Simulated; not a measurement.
# Dy2O12C6H6S, a composed functional: a self-consistent calculation at fixed positions

Program: an electronic-structure code (development build), plane waves with its own PAW datasets. The cell is a crystal's, with a point defect. It was generated, and needn't be a real material.

## Input

Lengths are in Å, energies in eV and positions fractional. Keys for the starting density, mixing and convergence are left out.

```yaml
crystal:
  lattice:
    - [5.336041, 3.080457, 5.32084]
    - [-5.506414, 2.991146, 1.548896]
    - [-0.065213, -5.982869, 1.293163]
  atoms:
    - { symbol: Dy, position: [0.029109, 0.020332, 0.029889] }
    - { symbol: Dy, position: [0.532666, 0.52481, 0.53326] }
    - { symbol: O, position: [0.088251, 0.10776, 0.708183] }
    - { symbol: O, position: [0.585195, 0.599122, 0.191323] }
    - { symbol: O, position: [0.395452, 0.784889, 0.793297] }
    - { symbol: O, position: [0.900379, 0.311923, 0.300093] }
    - { symbol: O, position: [0.085501, 0.694836, 0.100147] }
    - { symbol: O, position: [0.59885, 0.202128, 0.579752] }
    - { symbol: O, position: [0.232753, 0.244238, 0.484891] }
    - { symbol: O, position: [0.746817, 0.731314, 0.979695] }
    - { symbol: O, position: [0.370093, 0.117026, 0.127501] }
    - { symbol: O, position: [0.864017, 0.620468, 0.625617] }
    - { symbol: O, position: [0.243133, 0.504632, 0.235188] }
    - { symbol: O, position: [0.741962, 0.978577, 0.725832] }
    - { symbol: C, position: [0.220481, 0.223596, 0.68693] }
    - { symbol: C, position: [0.717783, 0.721723, 0.174828] }
    - { symbol: C, position: [0.448503, 0.999006, 0.001728] }
    - { symbol: C, position: [0.95063, 0.474449, 0.480887] }
    - { symbol: C, position: [0.22511, 0.690765, 0.224018] }
    - { symbol: C, position: [0.720814, 0.174616, 0.718272] }
    - { symbol: H, position: [0.353857, 0.345501, 0.8866] }
    - { symbol: H, position: [0.854994, 0.842762, 0.358161] }
    - { symbol: H, position: [0.10442, 0.598725, 0.592728] }
    - { symbol: H, position: [0.609259, 0.085767, 0.094555] }
    - { symbol: H, position: [0.356987, 0.888236, 0.356938] }
    - { symbol: H, position: [0.855602, 0.363223, 0.830452] }
    - { symbol: S, position: [0.702063, 0.087453, 0.339948] }
kpoints:
  mp_grid: { grid: [3, 3, 4], shift: [0.5, 0.5, 0.0] }
magnetization:
  spin_polarized: false
scf:
  occupations: { method: cold, width: 0.0695 }
  lower_state_search: "off"
hamiltonian:
  pseudopotentials: { kind: paw }
  xc: { exchange: rpbe, correlation: pbe }
basis:
  ecutwfc: 420
```

## Result

- Free energy: -30563.9670 eV per cell, -1131.9988 eV per atom (its zero depends on the PAW datasets)
- Energy extrapolated to zero smearing: -30563.9447 eV per cell
- Valence electrons: 148
- k-points at the start of the run: 19
- Spin: not polarised

Electrons near each atom are the smooth valence density's integral over a sphere (radii in Å: Dy 1.40, O 0.95, C 1.06, H 0.66, S 1.32). The spheres may overlap, only waves up to 11 Å⁻¹ are summed, and the values aren't ionic charges.

| Atom | Electrons |
|---|---|
| Dy 1 | 17.72 |
| Dy 2 | 17.72 |
| O 3 | 6.01 |
| O 4 | 6.01 |
| O 5 | 5.81 |
| O 6 | 6.31 |
| O 7 | 6.03 |
| O 8 | 6.07 |
| O 9 | 5.90 |
| O 10 | 5.95 |
| O 11 | 5.97 |
| O 12 | 5.74 |
| O 13 | 5.96 |
| O 14 | 5.87 |
| C 15 | 5.36 |
| C 16 | 5.52 |
| C 17 | 5.21 |
| C 18 | 5.81 |
| C 19 | 5.58 |
| C 20 | 5.36 |
| H 21 | 0.74 |
| H 22 | 0.78 |
| H 23 | 0.79 |
| H 24 | 0.90 |
| H 25 | 0.73 |
| H 26 | 0.73 |
| S 27 | 5.75 |

Long-wave Fourier components of the smooth valence density, as its integral over the cell times exp(-iG·r), in electrons:

| h k l | d, Å | Re | Im |
|---|---|---|---|
| 1 0 0 | 7.378 | -0.91 | 5.52 |
| 0 1 0 | 5.539 | 2.53 | -1.15 |
| 1 -1 0 | 5.473 | 27.1 | 2.00 |
| 1 0 -1 | 5.280 | 28.7 | -5.41 |
| 0 1 -1 | 5.238 | 29.4 | 7.73 |
| 0 0 1 | 5.237 | -2.67 | -3.99 |
| 1 1 -1 | 4.326 | -4.58 | -0.98 |
| 1 -1 1 | 4.219 | 3.61 | 2.32 |
| 1 1 0 | 3.819 | 10.6 | -7.28 |
| 2 -1 0 | 3.755 | -0.18 | -2.50 |
| 2 0 -1 | 3.726 | 4.43 | 1.46 |
| 2 0 0 | 3.689 | 8.52 | -12.5 |
| 1 0 1 | 3.681 | 11.7 | -11.9 |
| 1 -1 -1 | 3.461 | 2.19 | -6.87 |

This state isn't known to be the ground state.
